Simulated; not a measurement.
# La3N10H2, a composed functional: a self-consistent calculation at fixed positions

Program: an electronic-structure code (development build), plane waves with its own PAW datasets. The cell is a known structure type with other elements put in, at an estimated volume. It was generated, and needn't be a real material.

## Input

Lengths are in Å, energies in eV and positions fractional. Keys for the starting density, mixing and convergence are left out.

```yaml
crystal:
  lattice:
    - [3.821976, -1.785071, 4.500785]
    - [0.21686, 7.911945, 0.0]
    - [-3.426956, -1.785071, 4.500785]
  atoms:
    - { symbol: La, position: [0.43, 0.255, 0.543] }
    - { symbol: La, position: [0.57, 0.745, 0.457] }
    - { symbol: "N", position: [0.066, 0.249, 0.899] }
    - { symbol: "N", position: [0.934, 0.751, 0.101] }
    - { symbol: H, position: [0.23, 0.571, 0.891] }
    - { symbol: H, position: [0.77, 0.429, 0.109] }
    - { symbol: "N", position: [0.735, 0.861, 0.687] }
    - { symbol: "N", position: [0.265, 0.139, 0.313] }
    - { symbol: "N", position: [0.7, 0.028, 0.28] }
    - { symbol: "N", position: [0.3, 0.972, 0.72] }
    - { symbol: "N", position: [0.616, 0.337, 0.821] }
    - { symbol: "N", position: [0.384, 0.663, 0.179] }
    - { symbol: La, position: [0.0, 0.0, 0.0] }
    - { symbol: "N", position: [0.302, 0.556, 0.683] }
    - { symbol: "N", position: [0.698, 0.444, 0.317] }
kpoints:
  mp_grid: { grid: [3, 3, 4], shift: [0.5, 0.5, 0.5] }
magnetization:
  spin_polarized: false
scf:
  occupations: { method: gaussian, width: 0.0133 }
  lower_state_search: "off"
hamiltonian:
  pseudopotentials: { kind: paw }
  xc: { exchange: r2scan, correlation: pbesol }
basis:
  ecutwfc: 500
```

## Result

- Free energy: -22681.8339 eV per cell, -1512.1223 eV per atom (its zero depends on the PAW datasets)
- Energy extrapolated to zero smearing: -22681.8331 eV per cell
- Valence electrons: 85
- k-points at the start of the run: 18
- Spin: not polarised

Electrons near each atom are the smooth valence density's integral over a sphere (radii in Å: La 1.40, N 1.02, H 0.66). The spheres may overlap, only waves up to 11 Å⁻¹ are summed, and the values aren't ionic charges.

| Atom | Electrons |
|---|---|
| La 1 | 9.04 |
| La 2 | 9.04 |
| N 3 | 4.43 |
| N 4 | 4.43 |
| H 5 | 0.72 |
| H 6 | 0.72 |
| N 7 | 4.89 |
| N 8 | 4.89 |
| N 9 | 4.53 |
| N 10 | 4.53 |
| N 11 | 4.35 |
| N 12 | 4.35 |
| La 13 | 8.75 |
| N 14 | 4.64 |
| N 15 | 4.64 |

Long-wave Fourier components of the smooth valence density, as its integral over the cell times exp(-iG·r), in electrons:

| h k l | d, Å | Re | Im |
|---|---|---|---|
| 0 1 0 | 7.355 | 8.51 | 0.00 |
| 1 0 0 | 5.796 | -11.3 | 0.00 |
| 0 0 1 | 5.495 | -3.85 | 0.00 |
| 0 1 -1 | 5.080 | -0.46 | 0.00 |
| 1 -1 0 | 5.075 | 17.0 | 0.00 |
| 1 -1 1 | 4.684 | 0.15 | 0.00 |
| 1 0 1 | 4.501 | 30.3 | 0.00 |
| 1 1 0 | 4.164 | 3.28 | 0.00 |
| 0 1 1 | 3.939 | 7.07 | 0.00 |
| 0 2 0 | 3.677 | -4.08 | 0.00 |
| 1 0 -1 | 3.618 | 13.5 | 0.00 |
| 1 -2 1 | 3.563 | -1.03 | 0.00 |
| 0 2 -1 | 3.506 | 15.0 | 0.00 |
| 1 -2 0 | 3.433 | 20.3 | 0.00 |

This state isn't known to be the ground state.
